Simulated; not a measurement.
# Yb4Pd8Si3, r2SCAN: a self-consistent calculation at fixed positions

Program: an electronic-structure code (development build), plane waves with its own PAW datasets. The cell is a crystal's, with a point defect. It was generated, and needn't be a real material.

## Input

Lengths are in Å, energies in eV and positions fractional. Keys for the starting density, mixing and convergence are left out.

```yaml
crystal:
  lattice:
    - [7.228936, -0.030979, -0.03754]
    - [-0.029926, 6.919429, -0.050629]
    - [-0.028456, -0.039728, 5.498304]
  atoms:
    - { symbol: Yb, position: [0.021957, 0.249894, 0.620833] }
    - { symbol: Yb, position: [0.464387, 0.757226, 0.154497] }
    - { symbol: Yb, position: [0.538485, 0.262644, 0.883829] }
    - { symbol: Yb, position: [0.97795, 0.76171, 0.361738] }
    - { symbol: Pd, position: [0.185679, 0.05234, 0.081083] }
    - { symbol: Pd, position: [0.324986, 0.958286, 0.602849] }
    - { symbol: Pd, position: [0.665976, 0.452107, 0.397143] }
    - { symbol: Pd, position: [0.823322, 0.54191, 0.899779] }
    - { symbol: Pd, position: [0.83409, 0.960659, 0.899586] }
    - { symbol: Pd, position: [0.697082, 0.047896, 0.396416] }
    - { symbol: Pd, position: [0.319552, 0.550931, 0.58166] }
    - { symbol: Pd, position: [0.184453, 0.460618, 0.113247] }
    - { symbol: Si, position: [0.394688, 0.246381, 0.373675] }
    - { symbol: Si, position: [0.131073, 0.734779, 0.842516] }
    - { symbol: Si, position: [0.612881, 0.754309, 0.650162] }
kpoints:
  mp_grid: { grid: [3, 3, 4], shift: [0.5, 0.5, 0.0] }
magnetization:
  spin_polarized: false
scf:
  occupations: { method: fermi_dirac }
  lower_state_search: standard
hamiltonian:
  pseudopotentials: { kind: paw }
  xc: r2scan
basis:
  ecutwfc: 500
```

## Result

- Free energy: -113038.6751 eV per cell, -7535.9117 eV per atom (its zero depends on the PAW datasets)
- Energy extrapolated to zero smearing: -113038.3542 eV per cell
- Valence electrons: 252
- k-points at the start of the run: 19
- Spin: not polarised

Electrons near each atom are the smooth valence density's integral over a sphere (radii in Å: Yb 1.40, Pd 1.40, Si 1.40). The spheres may overlap, only waves up to 11 Å⁻¹ are summed, and the values aren't ionic charges.

| Atom | Electrons |
|---|---|
| Yb 1 | 22.03 |
| Yb 2 | 22.13 |
| Yb 3 | 22.05 |
| Yb 4 | 22.09 |
| Pd 5 | 17.40 |
| Pd 6 | 17.53 |
| Pd 7 | 17.44 |
| Pd 8 | 17.36 |
| Pd 9 | 17.35 |
| Pd 10 | 17.39 |
| Pd 11 | 17.59 |
| Pd 12 | 17.42 |
| Si 13 | 3.71 |
| Si 14 | 3.65 |
| Si 15 | 3.54 |

Long-wave Fourier components of the smooth valence density, as its integral over the cell times exp(-iG·r), in electrons:

| h k l | d, Å | Re | Im |
|---|---|---|---|
| 1 0 0 | 7.228 | -1.42 | -2.89 |
| 0 1 0 | 6.919 | 0.71 | 1.78 |
| 0 0 1 | 5.498 | -3.55 | -3.62 |
| 1 -1 0 | 5.020 | 0.87 | -0.93 |
| 1 1 0 | 4.976 | 8.33 | 2.60 |
| 1 0 -1 | 4.398 | -3.85 | -4.42 |
| 1 0 1 | 4.354 | -11.3 | 4.81 |
| 0 1 -1 | 4.335 | -33.2 | -2.63 |
| 0 1 1 | 4.274 | 33.9 | -0.34 |
| 1 1 -1 | 3.722 | -17.5 | 1.72 |
| 1 -1 1 | 3.713 | 13.3 | -9.57 |
| 1 -1 -1 | 3.701 | 6.57 | -8.16 |
| 1 1 1 | 3.657 | -6.68 | 1.80 |
| 2 0 0 | 3.614 | 1.56 | 1.75 |

This state isn't known to be the ground state.
